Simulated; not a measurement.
# Hg3Pb, a composed functional: a self-consistent calculation at fixed positions

Program: an electronic-structure code (development build), plane waves with its own PAW datasets. The cell is a known structure type with other elements put in, then strained and with its atoms displaced. It was generated, and needn't be a real material.

## Input

Lengths are in Å, energies in eV and positions fractional. Keys for the starting density, mixing and convergence are left out.

```yaml
crystal:
  lattice:
    - [4.735807, 0.011197, -0.029432]
    - [0.011197, 4.666731, 0.031631]
    - [-0.029432, 0.031631, 4.665908]
  atoms:
    - { symbol: Hg, position: [0.963268, 0.510028, 0.500674] }
    - { symbol: Hg, position: [0.440266, 0.038076, 0.464549] }
    - { symbol: Hg, position: [0.511859, 0.50221, 0.044896] }
    - { symbol: Pb, position: [0.957028, 0.895934, 0.046268] }
kpoints:
  mp_grid: { grid: [2, 3, 3], shift: [0, 0, 0] }
magnetization:
  spin_polarized: false
scf:
  occupations: { method: fermi_dirac }
hamiltonian:
  pseudopotentials: { kind: paw }
  xc:
    exchange: pbe
    correlation: pbe
    exx: [{ coeff: 0.256, omega: 0.693 }, { coeff: 0.043 }]
basis:
  ecutwfc: 420
```

## Result

The hybrid ran on the mesh above. Its free energy and density were then corrected to a 4×4×4 mesh, by adding the change that a PBE run showed between the two meshes.

- Free energy: -53356.9730 eV per cell, -13339.2432 eV per atom (its zero depends on the PAW datasets)
- Valence electrons: 74
- k-points at the start of the run: 10
- Spin: not polarised

Electrons near each atom are the smooth valence density's integral over a sphere (radii in Å: Hg 1.40, Pb 1.40). The spheres may overlap, only waves up to 11 Å⁻¹ are summed, and the values aren't ionic charges.

| Atom | Electrons |
|---|---|
| Hg 1 | 18.60 |
| Hg 2 | 18.55 |
| Hg 3 | 18.60 |
| Pb 4 | 12.03 |

Long-wave Fourier components of the smooth valence density, as its integral over the cell times exp(-iG·r), in electrons:

| h k l | d, Å | Re | Im |
|---|---|---|---|
| 1 0 0 | 4.736 | -5.38 | 1.78 |
| 0 1 0 | 4.666 | -8.35 | 3.75 |
| 0 0 1 | 4.665 | -6.46 | -11.0 |
| 1 0 -1 | 3.345 | -6.07 | 0.50 |
| 1 1 0 | 3.332 | -8.32 | 1.28 |
| 0 1 1 | 3.322 | -5.32 | 6.18 |
| 1 -1 0 | 3.316 | -2.86 | -15.6 |
| 1 0 1 | 3.303 | -6.43 | 9.09 |
| 0 1 -1 | 3.277 | -6.79 | 8.21 |
| 1 -1 -1 | 2.727 | 39.4 | 9.67 |
| 1 1 1 | 2.712 | 38.0 | 5.64 |
| 1 1 -1 | 2.710 | 36.1 | 9.32 |
| 1 -1 1 | 2.679 | 34.1 | 3.77 |
| 2 0 0 | 2.368 | 30.5 | 12.5 |

This state isn't known to be the ground state.
